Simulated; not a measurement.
# PrLi, PBE +U: a self-consistent calculation at fixed positions

Program: an electronic-structure code (development build), plane waves with its own PAW datasets. The cell is a known structure type with other elements put in, then strained and with its atoms displaced. It was generated, and needn't be a real material.

## Input

Lengths are in Å, energies in eV and positions fractional. Keys for the starting density, mixing and convergence are left out.

```yaml
crystal:
  lattice:
    - [1.578574, 2.723875, -0.001063]
    - [-1.580621, 2.725057, -0.003897]
    - [0.004703, -0.004753, 5.246043]
  atoms:
    - { symbol: Pr, position: [6.8e-05, 0.007865, 0.008334], spin: 2.0 }
    - { symbol: Li, position: [0.318601, 0.351246, 0.490738] }
kpoints:
  mp_grid: { grid: [7, 7, 4], shift: [0.5, 0.5, 0.0] }
magnetization:
  spin_polarized: true
scf:
  occupations: { method: cold, width: 0.1031 }
  lower_state_search: "off"
hamiltonian:
  pseudopotentials: { kind: paw }
  xc: pbe
  hubbard:
    projectors: all-electron-ortho-atomic
    sites: [{ species: Pr, l: f, u_eff: 3.9 }]
basis:
  ecutwfc: 420
```

## Result

- Free energy: -7137.9954 eV per cell, -3568.9977 eV per atom (its zero depends on the PAW datasets)
- Valence electrons: 16
- Spin: collinear
- Total spin moment of the cell: about 2.3 μB

Electrons near each atom are the smooth valence density's integral over a sphere (radii in Å: Pr 1.40, Li 1.40). The spheres may overlap, only waves up to 11 Å⁻¹ are summed, and the values aren't ionic charges. The spin moments are the program's own, from other spheres that don't overlap.

| Atom | Electrons | Spin moment, μB |
|---|---|---|
| Pr 1 | 10.71 | 2.12 |
| Li 2 | 2.68 | 0.03 |

Eigenvalues of the Hubbard occupation matrices (spin up; spin down):

- Pr 1 4f: 0.01 0.01 0.01 0.01 0.03 0.99 0.99; 0.00 0.00 0.00 0.00 0.00 0.00 0.01

Long-wave Fourier components of the smooth valence density, as its integral over the cell times exp(-iG·r), in electrons:

| h k l | d, Å | Re | Im |
|---|---|---|---|
| 0 0 1 | 5.246 | 7.14 | -0.65 |
| 0 1 0 | 2.734 | 3.68 | -1.62 |
| 1 0 0 | 2.732 | 3.99 | -1.57 |
| 1 1 0 | 2.724 | 3.85 | 1.28 |
| 0 0 2 | 2.623 | 6.28 | -0.29 |
| 0 1 -1 | 2.427 | 4.90 | 1.23 |
| 1 0 1 | 2.424 | 4.43 | 1.29 |
| 1 0 -1 | 2.423 | 4.61 | 1.60 |
| 0 1 1 | 2.422 | 4.70 | 0.95 |
| 1 1 -1 | 2.420 | 4.54 | -1.44 |
| 1 1 1 | 2.416 | 4.68 | -1.74 |
| 0 1 -2 | 1.895 | 1.02 | -0.94 |
| 1 0 2 | 1.893 | 1.53 | -1.58 |
| 1 0 -2 | 1.892 | 1.23 | -1.03 |

This state isn't known to be the ground state. An open f shell has many self-consistent states, and a run often ends in a higher one.
